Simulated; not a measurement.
# KN6IrRb2, r2SCAN: a self-consistent calculation at fixed positions

Program: an electronic-structure code (development build), plane waves with its own PAW datasets. The cell is a known structure type with other elements put in, at an estimated volume. It was generated, and needn't be a real material.

## Input

Lengths are in Å, energies in eV and positions fractional. Keys for the starting density, mixing and convergence are left out.

```yaml
crystal:
  lattice:
    - [0.0, 4.405005, 4.405005]
    - [4.405005, 0.0, 4.405005]
    - [4.405005, 4.405005, 0.0]
  atoms:
    - { symbol: K, position: [0.5, 0.5, 0.5] }
    - { symbol: "N", position: [0.776, 0.224, 0.224] }
    - { symbol: "N", position: [0.224, 0.776, 0.224] }
    - { symbol: "N", position: [0.224, 0.776, 0.776] }
    - { symbol: "N", position: [0.776, 0.224, 0.776] }
    - { symbol: "N", position: [0.224, 0.224, 0.776] }
    - { symbol: "N", position: [0.776, 0.776, 0.224] }
    - { symbol: Ir, position: [0.0, 0.0, 0.0] }
    - { symbol: Rb, position: [0.25, 0.25, 0.25] }
    - { symbol: Rb, position: [0.75, 0.75, 0.75] }
kpoints:
  mp_grid: { grid: [4, 4, 4], shift: [0.0, 0.0, 0.0] }
magnetization:
  spin_polarized: false
scf:
  occupations: { method: fermi_dirac, width: 0.0184 }
  lower_state_search: "off"
hamiltonian:
  pseudopotentials: { kind: paw }
  xc: r2scan
basis:
  ecutwfc: 500
```

## Result

- Free energy: -22339.8668 eV per cell, -2233.9867 eV per atom (its zero depends on the PAW datasets)
- Energy extrapolated to zero smearing: -22339.8586 eV per cell
- Valence electrons: 74
- k-points at the start of the run: 8
- Spin: not polarised

Electrons near each atom are the smooth valence density's integral over a sphere (radii in Å: K 1.40, N 1.02, Ir 1.40, Rb 1.40). The spheres may overlap, only waves up to 11 Å⁻¹ are summed, and the values aren't ionic charges.

| Atom | Electrons |
|---|---|
| K 1 | 8.16 |
| N 2 | 4.55 |
| N 3 | 4.55 |
| N 4 | 4.55 |
| N 5 | 4.55 |
| N 6 | 4.55 |
| N 7 | 4.55 |
| Ir 8 | 16.76 |
| Rb 9 | 7.48 |
| Rb 10 | 7.48 |

Long-wave Fourier components of the smooth valence density, as its integral over the cell times exp(-iG·r), in electrons:

| h k l | d, Å | Re | Im |
|---|---|---|---|
| 0 0 1 | 5.087 | 10.7 | 0.00 |
| 0 1 0 | 5.087 | 10.7 | 0.00 |
| 1 0 0 | 5.087 | 10.7 | 0.00 |
| 1 1 1 | 5.087 | 10.7 | 0.00 |
| 0 1 1 | 4.405 | 16.2 | 0.00 |
| 1 0 1 | 4.405 | 16.2 | 0.00 |
| 1 1 0 | 4.405 | 16.2 | 0.00 |
| 0 1 -1 | 3.115 | 17.9 | 0.00 |
| 1 0 -1 | 3.115 | 17.9 | 0.00 |
| 1 1 2 | 3.115 | 17.9 | 0.00 |
| 1 2 1 | 3.115 | 17.9 | 0.00 |
| 1 -1 0 | 3.115 | 17.9 | 0.00 |
| 2 1 1 | 3.115 | 17.9 | 0.00 |
| 0 1 2 | 2.656 | 3.14 | 0.00 |

This state isn't known to be the ground state.
